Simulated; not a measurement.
# Ho2Cr2O8, r2SCAN: a self-consistent calculation at fixed positions

Program: an electronic-structure code (development build), plane waves with its own PAW datasets. The cell is strained, with displaced atoms. It was generated, and needn't be a real material.

## Input

Lengths are in Å, energies in eV and positions fractional. Keys for the starting density, mixing and convergence are left out.

```yaml
crystal:
  lattice:
    - [-3.54734, 3.609942, 3.153293]
    - [3.610978, -3.658429, 3.280925]
    - [3.597043, 3.708133, -3.208485]
  atoms:
    - { symbol: Ho, position: [0.996428, 0.003445, 0.003998] }
    - { symbol: Ho, position: [0.750969, 0.253853, 0.499886] }
    - { symbol: Cr, position: [0.493838, 0.491721, 0.996244] }
    - { symbol: Cr, position: [0.247854, 0.742542, 0.494078] }
    - { symbol: O, position: [0.51654, 0.333022, 0.183831] }
    - { symbol: O, position: [0.078346, 0.401433, 0.318341] }
    - { symbol: O, position: [0.151757, 0.335676, 0.819237] }
    - { symbol: O, position: [0.087469, 0.769608, 0.680461] }
    - { symbol: O, position: [0.230126, 0.909167, 0.321757] }
    - { symbol: O, position: [0.670589, 0.481959, 0.820909] }
    - { symbol: O, position: [0.594715, 0.922714, 0.678074] }
    - { symbol: O, position: [0.669136, 0.852744, 0.186638] }
kpoints:
  mp_grid: { grid: [4, 4, 4], shift: [0.0, 0.0, 0.0] }
magnetization:
  spin_polarized: false
scf:
  occupations: { method: fermi_dirac }
  lower_state_search: standard
hamiltonian:
  pseudopotentials: { kind: paw }
  xc: r2scan
basis:
  ecutwfc: 500
```

## Result

- Free energy: -33981.0596 eV per cell, -2831.7550 eV per atom (its zero depends on the PAW datasets)
- Energy extrapolated to zero smearing: -33980.6210 eV per cell
- Valence electrons: 118
- k-points at the start of the run: 36
- Spin: not polarised

Electrons near each atom are the smooth valence density's integral over a sphere (radii in Å: Ho 1.40, Cr 1.40, O 0.95). The spheres may overlap, only waves up to 11 Å⁻¹ are summed, and the values aren't ionic charges.

| Atom | Electrons |
|---|---|
| Ho 1 | 18.78 |
| Ho 2 | 18.81 |
| Cr 3 | 15.89 |
| Cr 4 | 16.37 |
| O 5 | 5.70 |
| O 6 | 5.76 |
| O 7 | 5.73 |
| O 8 | 5.72 |
| O 9 | 5.72 |
| O 10 | 5.73 |
| O 11 | 5.73 |
| O 12 | 5.68 |

Long-wave Fourier components of the smooth valence density, as its integral over the cell times exp(-iG·r), in electrons:

| h k l | d, Å | Re | Im |
|---|---|---|---|
| 0 0 1 | 5.170 | -0.36 | -0.81 |
| 1 -1 0 | 5.099 | -0.93 | 0.43 |
| 0 1 -1 | 4.868 | 3.17 | 2.62 |
| 0 1 0 | 4.848 | 2.68 | -4.48 |
| 1 0 0 | 4.795 | 3.89 | 3.45 |
| 1 0 -1 | 4.752 | 3.12 | -2.47 |
| 1 -1 1 | 3.659 | 57.9 | 0.43 |
| 1 -1 -1 | 3.603 | 56.9 | 0.43 |
| 1 1 -1 | 3.216 | -0.41 | 1.25 |
| 0 1 -2 | 2.928 | -2.67 | 3.72 |
| 1 -2 1 | 2.923 | -2.92 | -2.18 |
| 1 0 1 | 2.917 | -2.71 | 2.04 |
| 0 1 1 | 2.914 | -1.73 | -4.20 |
| 1 -2 0 | 2.905 | -1.74 | 4.46 |

This state isn't known to be the ground state.
